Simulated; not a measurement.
# Eu2Ge2K2Se8, r2SCAN +U: a self-consistent calculation at fixed positions

Program: an electronic-structure code (development build), plane waves with its own PAW datasets. The cell is a known structure type with other elements put in, at an estimated volume. It was generated, and needn't be a real material.

## Input

Lengths are in Å, energies in eV and positions fractional. Keys for the starting density, mixing and convergence are left out.

```yaml
crystal:
  lattice:
    - [6.809581, 0.0, 0.0]
    - [0.0, 6.954977, 0.0]
    - [-2.750924, 0.0, 8.568116]
  atoms:
    - { symbol: Eu, position: [0.2698, 0.96425, 0.94753] }
    - { symbol: Eu, position: [0.7302, 0.46425, 0.05247] }
    - { symbol: Ge, position: [0.72077, 0.99863, 0.82084] }
    - { symbol: Ge, position: [0.27923, 0.49863, 0.17916] }
    - { symbol: K, position: [0.2329, 0.9821, 0.4361] }
    - { symbol: K, position: [0.7671, 0.4821, 0.5639] }
    - { symbol: Se, position: [0.4741, 0.2375, 0.7753] }
    - { symbol: Se, position: [0.5259, 0.7375, 0.2247] }
    - { symbol: Se, position: [0.4843, 0.228, 0.2084] }
    - { symbol: Se, position: [0.5157, 0.728, 0.7916] }
    - { symbol: Se, position: [0.9208, 0.0008, 0.6589] }
    - { symbol: Se, position: [0.0792, 0.5008, 0.3411] }
    - { symbol: Se, position: [0.0729, 0.5567, 0.927] }
    - { symbol: Se, position: [0.9271, 0.0567, 0.073] }
kpoints:
  mp_grid: { grid: [3, 3, 2], shift: [0.0, 0.5, 0.5] }
magnetization:
  spin_polarized: false
scf:
  occupations: { method: fermi_dirac }
hamiltonian:
  pseudopotentials: { kind: paw }
  xc: r2scan
  hubbard:
    projectors: all-electron-ortho-atomic
    sites: [{ species: Eu, l: f, u: 5.76, j: 0.49 }]
basis:
  ecutwfc: 500
```

## Result

- Free energy: -73079.4436 eV per cell, -5219.9603 eV per atom (its zero depends on the PAW datasets)
- Energy extrapolated to zero smearing: -73079.4434 eV per cell
- Valence electrons: 208
- k-points at the start of the run: 6
- Spin: not polarised

Electrons near each atom are the smooth valence density's integral over a sphere (radii in Å: Eu 1.40, Ge 1.40, K 1.40, Se 1.40). The spheres may overlap, only waves up to 11 Å⁻¹ are summed, and the values aren't ionic charges.

| Atom | Electrons |
|---|---|
| Eu 1 | 14.50 |
| Eu 2 | 14.50 |
| Ge 3 | 13.35 |
| Ge 4 | 13.35 |
| K 5 | 7.80 |
| K 6 | 7.80 |
| Se 7 | 15.14 |
| Se 8 | 15.14 |
| Se 9 | 15.14 |
| Se 10 | 15.14 |
| Se 11 | 15.13 |
| Se 12 | 15.13 |
| Se 13 | 15.14 |
| Se 14 | 15.14 |

Eigenvalues of the Hubbard occupation matrices (for one spin):

- Eu 1 4f: 0.01 0.01 0.01 0.03 1.00 1.00 1.00
- Eu 2 4f: 0.01 0.01 0.01 0.03 1.00 1.00 1.00

Long-wave Fourier components of the smooth valence density, as its integral over the cell times exp(-iG·r), in electrons:

| h k l | d, Å | Re | Im |
|---|---|---|---|
| 0 0 1 | 8.568 | 49.0 | 0.00 |
| 1 0 0 | 6.484 | -12.5 | 0.00 |
| 1 0 -1 | 6.154 | 13.7 | 0.00 |
| 0 1 1 | 5.400 | -4.95 | 35.3 |
| 0 1 -1 | 5.400 | 4.95 | -35.3 |
| 1 1 0 | 4.742 | 4.20 | 8.25 |
| 1 -1 0 | 4.742 | -4.20 | 8.25 |
| 1 1 -1 | 4.609 | 9.96 | -4.46 |
| 1 -1 -1 | 4.609 | -9.96 | -4.46 |
| 1 0 1 | 4.545 | -29.5 | 0.00 |
| 0 0 2 | 4.284 | -28.5 | 0.00 |
| 1 0 -2 | 4.216 | 25.6 | 0.00 |
| 1 1 1 | 3.804 | 2.11 | 7.51 |
| 1 -1 1 | 3.804 | -2.11 | 7.51 |

This state isn't known to be the ground state.
